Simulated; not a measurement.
# Cu6Nb2S7, r2SCAN: a self-consistent calculation at fixed positions

Program: an electronic-structure code (development build), plane waves with its own PAW datasets. The cell is a crystal's, with a point defect. It was generated, and needn't be a real material.

## Input

Lengths are in Å, energies in eV and positions fractional. Keys for the starting density, mixing and convergence are left out.

```yaml
crystal:
  lattice:
    - [5.353498, -0.090343, -5.544328]
    - [-0.107216, 5.443302, -0.016872]
    - [5.28755, -0.124088, 5.47838]
  atoms:
    - { symbol: Cu, position: [0.261256, 0.003579, 0.236135], spin: 1.0 }
    - { symbol: Cu, position: [0.732984, 0.98439, 0.763371], spin: 1.0 }
    - { symbol: Cu, position: [0.012387, 0.498555, 0.002537], spin: 1.0 }
    - { symbol: Cu, position: [0.487837, 0.501951, 0.507377], spin: 1.0 }
    - { symbol: Cu, position: [0.227751, 0.006017, 0.777732], spin: 1.0 }
    - { symbol: Cu, position: [0.754363, 0.997906, 0.254205], spin: 1.0 }
    - { symbol: Nb, position: [0.999757, 0.008669, 0.007909], spin: 1.0 }
    - { symbol: Nb, position: [0.503533, 0.002392, 0.497169], spin: 1.0 }
    - { symbol: S, position: [0.00931, 0.240802, 0.269582] }
    - { symbol: S, position: [0.25061, 0.745178, 0.991523] }
    - { symbol: S, position: [0.737567, 0.786479, 0.507501] }
    - { symbol: S, position: [0.256372, 0.749774, 0.508477] }
    - { symbol: S, position: [0.762431, 0.745129, 0.992377] }
    - { symbol: S, position: [0.994717, 0.244092, 0.746575] }
    - { symbol: S, position: [0.503651, 0.267556, 0.260244] }
kpoints:
  mp_grid: { grid: [3, 4, 3], shift: [0.0, 0.0, 0.0] }
magnetization:
  spin_polarized: true
scf:
  occupations: { method: gaussian, width: 0.0123 }
hamiltonian:
  pseudopotentials: { kind: paw }
  xc: r2scan
basis:
  ecutwfc: 500
```

## Result

- Free energy: -55261.7646 eV per cell, -3684.1176 eV per atom (its zero depends on the PAW datasets)
- Energy extrapolated to zero smearing: -55261.7646 eV per cell
- Valence electrons: 182
- k-points at the start of the run: 19
- Spin: collinear, with every site's spin moment under 0.01 μB

Electrons near each atom are the smooth valence density's integral over a sphere (radii in Å: Cu 1.40, Nb 1.40, S 1.32). The spheres may overlap, only waves up to 11 Å⁻¹ are summed, and the values aren't ionic charges.

| Atom | Electrons |
|---|---|
| Cu 1 | 18.78 |
| Cu 2 | 18.81 |
| Cu 3 | 18.76 |
| Cu 4 | 18.68 |
| Cu 5 | 18.75 |
| Cu 6 | 18.73 |
| Nb 7 | 11.77 |
| Nb 8 | 11.74 |
| S 9 | 5.43 |
| S 10 | 5.50 |
| S 11 | 5.66 |
| S 12 | 5.44 |
| S 13 | 5.53 |
| S 14 | 5.42 |
| S 15 | 5.46 |

Long-wave Fourier components of the smooth valence density, as its integral over the cell times exp(-iG·r), in electrons:

| h k l | d, Å | Re | Im |
|---|---|---|---|
| 1 0 0 | 7.701 | 4.80 | -2.47 |
| 0 0 1 | 7.606 | 4.61 | -4.64 |
| 1 0 -1 | 5.511 | 56.4 | -8.30 |
| 0 1 0 | 5.440 | 55.8 | 4.76 |
| 1 0 1 | 5.317 | 55.0 | 0.79 |
| 0 1 -1 | 4.496 | 10.1 | 1.32 |
| 1 -1 0 | 4.495 | 3.23 | 9.02 |
| 1 1 0 | 4.393 | -2.11 | -1.45 |
| 0 1 1 | 4.357 | -1.89 | -0.84 |
| 1 1 -1 | 3.884 | -18.7 | -3.99 |
| 1 -1 1 | 3.881 | -18.3 | -1.98 |
| 1 -1 -1 | 3.859 | -10.2 | -7.37 |
| 2 0 0 | 3.850 | -17.6 | -5.17 |
| 0 0 2 | 3.803 | -10.1 | 4.90 |

This state isn't known to be the ground state.
